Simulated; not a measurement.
# Cu2Na2N2, PBE: a self-consistent calculation at fixed positions

Program: an electronic-structure code (development build), plane waves with its own PAW datasets. The cell is a known structure type with other elements put in, at an estimated volume. It was generated, and needn't be a real material.

## Input

Lengths are in Å, energies in eV and positions fractional. Keys for the starting density, mixing and convergence are left out.

```yaml
crystal:
  lattice:
    - [1.534521, 2.657865, 0.0]
    - [-1.534521, 2.657865, 0.0]
    - [0.0, 0.0, 10.03654]
  atoms:
    - { symbol: Cu, position: [0.0, 0.0, 4.0e-05], spin: 1, spin_axis: [-0.73753, 0.56274, -0.37332] }
    - { symbol: Cu, position: [0.0, 0.0, 0.50004], spin: 1, spin_axis: [-0.25218, -0.5107, 0.82194] }
    - { symbol: Na, position: [0.3333, 0.3334, 0.2466] }
    - { symbol: Na, position: [0.6666, 0.6667, 0.7466] }
    - { symbol: "N", position: [0.6667, 0.6666, 0.098] }
    - { symbol: "N", position: [0.3334, 0.3333, 0.598] }
kpoints:
  mp_grid: { grid: [7, 7, 2], shift: [0.0, 0.0, 0.0] }
magnetization:
  noncollinear: true
  spin_orbit: false
scf:
  occupations: { method: fermi_dirac }
hamiltonian:
  pseudopotentials: { kind: paw }
  xc: pbe
basis:
  ecutwfc: 420
```

## Result

- Free energy: -16987.5709 eV per cell, -2831.2618 eV per atom (its zero depends on the PAW datasets)
- Energy extrapolated to zero smearing: -16987.5102 eV per cell
- Valence electrons: 66
- k-points at the start of the run: 32
- Spin: spinor wavefunctions, with every site's spin moment under 0.01 μB

Electrons near each atom are the smooth valence density's integral over a sphere (radii in Å: Cu 1.40, Na 1.40, N 1.02). The spheres may overlap, only waves up to 11 Å⁻¹ are summed, and the values aren't ionic charges.

| Atom | Electrons |
|---|---|
| Cu 1 | 18.75 |
| Cu 2 | 18.75 |
| Na 3 | 8.56 |
| Na 4 | 8.56 |
| N 5 | 4.65 |
| N 6 | 4.65 |

Long-wave Fourier components of the smooth valence density, as its integral over the cell times exp(-iG·r), in electrons:

| h k l | d, Å | Re | Im |
|---|---|---|---|
| 0 0 2 | 5.018 | 21.4 | -9.15 |
| 0 1 0 | 2.658 | 17.9 | 0.00 |
| 1 0 0 | 2.658 | 17.9 | 0.00 |
| 1 1 0 | 2.658 | 17.9 | 0.00 |
| 0 1 1 | 2.569 | -7.82 | 3.88 |
| 0 1 -1 | 2.569 | 7.82 | 3.87 |
| 1 0 1 | 2.569 | -7.82 | 3.87 |
| 1 0 -1 | 2.569 | 7.82 | 3.88 |
| 1 1 1 | 2.569 | 7.82 | -3.87 |
| 1 1 -1 | 2.569 | -7.82 | -3.87 |
| 0 0 4 | 2.509 | 34.2 | -2.27 |
| 0 1 2 | 2.349 | 30.5 | 2.66 |
| 0 1 -2 | 2.349 | 30.5 | -2.66 |
| 1 0 2 | 2.349 | 30.5 | 2.66 |

This state isn't known to be the ground state.
